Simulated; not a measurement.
# OHN, PBE: a self-consistent calculation at fixed positions

Program: an electronic-structure code (development build), plane waves with its own PAW datasets. The system is an isolated atom, molecule or cluster in a periodic box.

## Input

Lengths are in Å, energies in eV and positions fractional. Keys for the starting density, mixing and convergence are left out.

```yaml
crystal:
  lattice:
    - [9.26789, 0.0, 0.0]
    - [0.0, 9.26789, 0.0]
    - [0.0, 0.0, 9.26789]
  atoms:
    - { symbol: O, position: [0.5, 0.5, 0.5] }
    - { symbol: H, position: [0.5, 0.5, 0.604316769] }
    - { symbol: "N", position: [0.5, 0.5, 0.379051239] }
  symmetry: { detect: false, time_reversal: true }
kpoints:
  mp_grid: { grid: [1, 1, 1], shift: [0.0, 0.0, 0.0] }
magnetization:
  spin_polarized: false
scf:
  occupations: { method: gaussian, width: 0.14 }
  lower_state_search: "off"
hamiltonian:
  pseudopotentials: { kind: paw }
  xc: pbe
basis:
  ecutwfc: 420
```

## Result

- Free energy: -959.5545 eV per cell, -319.8515 eV per atom (its zero depends on the PAW datasets)
- Energy extrapolated to zero smearing: -959.4755 eV per cell
- Valence electrons: 12
- k-points at the start of the run: 1
- Spin: not polarised

Electrons near each atom are the smooth valence density's integral over a sphere (radii in Å: O 0.95, H 0.66, N 1.02). The spheres may overlap, only waves up to 11 Å⁻¹ are summed, and the values aren't ionic charges.

| Atom | Electrons |
|---|---|
| O 1 | 6.43 |
| H 2 | 0.96 |
| N 3 | 5.74 |

Long-wave Fourier components of the smooth valence density, as its integral over the cell times exp(-iG·r), in electrons:

| h k l | d, Å | Re | Im |
|---|---|---|---|
| 0 0 1 | 9.268 | -9.90 | -3.15 |
| 0 1 0 | 9.268 | -11.4 | 0.00 |
| 1 0 0 | 9.268 | -11.4 | 0.00 |
| 0 1 1 | 6.553 | 9.48 | 2.97 |
| 0 1 -1 | 6.553 | 9.48 | -2.97 |
| 1 0 1 | 6.553 | 9.48 | 2.97 |
| 1 0 -1 | 6.553 | 9.48 | -2.97 |
| 1 1 0 | 6.553 | 10.9 | 0.00 |
| 1 -1 0 | 6.553 | 10.9 | 0.00 |
| 1 1 1 | 5.351 | -9.09 | -2.81 |
| 1 1 -1 | 5.351 | -9.09 | 2.81 |
| 1 -1 1 | 5.351 | -9.09 | -2.81 |
| 1 -1 -1 | 5.351 | -9.09 | 2.81 |
| 0 0 2 | 4.634 | 5.47 | 3.68 |

This state isn't known to be the ground state.
